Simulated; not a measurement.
# Lu2Sr2Cu2S6, r2SCAN: a self-consistent calculation at fixed positions

Program: an electronic-structure code (development build), plane waves with its own PAW datasets. The cell is strained, with displaced atoms. It was generated, and needn't be a real material.

## Input

Lengths are in Å, energies in eV and positions fractional. Keys for the starting density, mixing and convergence are left out.

```yaml
crystal:
  lattice:
    - [3.782067, 0.009013, 0.009486]
    - [1.876111, -6.325132, -0.052852]
    - [-0.024305, -0.089131, -9.643113]
  atoms:
    - { symbol: Lu, position: [0.995123, 0.99611, 0.993416] }
    - { symbol: Lu, position: [0.988601, 0.992774, 0.503204] }
    - { symbol: Sr, position: [0.743124, 0.516102, 0.754758] }
    - { symbol: Sr, position: [0.239344, 0.499453, 0.258428] }
    - { symbol: Cu, position: [0.473485, 0.056829, 0.750021] }
    - { symbol: Cu, position: [0.526607, 0.945235, 0.241474] }
    - { symbol: S, position: [0.352138, 0.265096, 0.930581] }
    - { symbol: S, position: [0.618048, 0.73338, 0.426494] }
    - { symbol: S, position: [0.650538, 0.733229, 0.070982] }
    - { symbol: S, position: [0.386526, 0.265107, 0.561876] }
    - { symbol: S, position: [0.095481, 0.835283, 0.745961] }
    - { symbol: S, position: [0.906245, 0.151755, 0.248682] }
kpoints:
  mp_grid: { grid: [5, 3, 2], shift: [0.0, 0.0, 0.0] }
magnetization:
  spin_polarized: false
scf:
  occupations: { method: fermi_dirac, width: 0.0401 }
  lower_state_search: "off"
hamiltonian:
  pseudopotentials: { kind: paw }
  xc: r2scan
basis:
  ecutwfc: 500
```

## Result

- Free energy: -55317.1434 eV per cell, -4609.7619 eV per atom (its zero depends on the PAW datasets)
- Energy extrapolated to zero smearing: -55317.1434 eV per cell
- Valence electrons: 144
- k-points at the start of the run: 16
- Spin: not polarised

Electrons near each atom are the smooth valence density's integral over a sphere (radii in Å: Lu 1.40, Sr 1.40, Cu 1.40, S 1.32). The spheres may overlap, only waves up to 11 Å⁻¹ are summed, and the values aren't ionic charges.

| Atom | Electrons |
|---|---|
| Lu 1 | 23.04 |
| Lu 2 | 23.07 |
| Sr 3 | 8.07 |
| Sr 4 | 8.07 |
| Cu 5 | 19.07 |
| Cu 6 | 19.21 |
| S 7 | 5.58 |
| S 8 | 5.59 |
| S 9 | 5.63 |
| S 10 | 5.55 |
| S 11 | 5.67 |
| S 12 | 5.62 |

Long-wave Fourier components of the smooth valence density, as the integral over the cell of the density times exp(-iG·r), in electrons:

| h k l | d, Å | Re | Im |
|---|---|---|---|
| 0 0 1 | 9.642 | 0.60 | 1.05 |
| 0 1 0 | 6.329 | 65.7 | 2.33 |
| 0 1 1 | 5.336 | 12.1 | 0.92 |
| 0 1 -1 | 5.247 | -10.0 | -1.17 |
| 0 0 2 | 4.821 | -2.98 | 0.32 |
| 0 1 2 | 3.869 | 16.5 | -1.56 |
| 0 1 -2 | 3.802 | 14.6 | 2.31 |
| 1 0 0 | 3.628 | 3.34 | 2.07 |
| 1 1 0 | 3.619 | 3.18 | 3.74 |
| 1 0 -1 | 3.407 | -2.12 | -0.72 |
| 1 1 1 | 3.389 | -3.42 | -0.57 |
| 1 1 -1 | 3.388 | 0.06 | -3.14 |
| 1 0 1 | 3.385 | 2.30 | 0.52 |
| 0 0 3 | 3.214 | -2.30 | 2.85 |

This state isn't known to be the ground state.
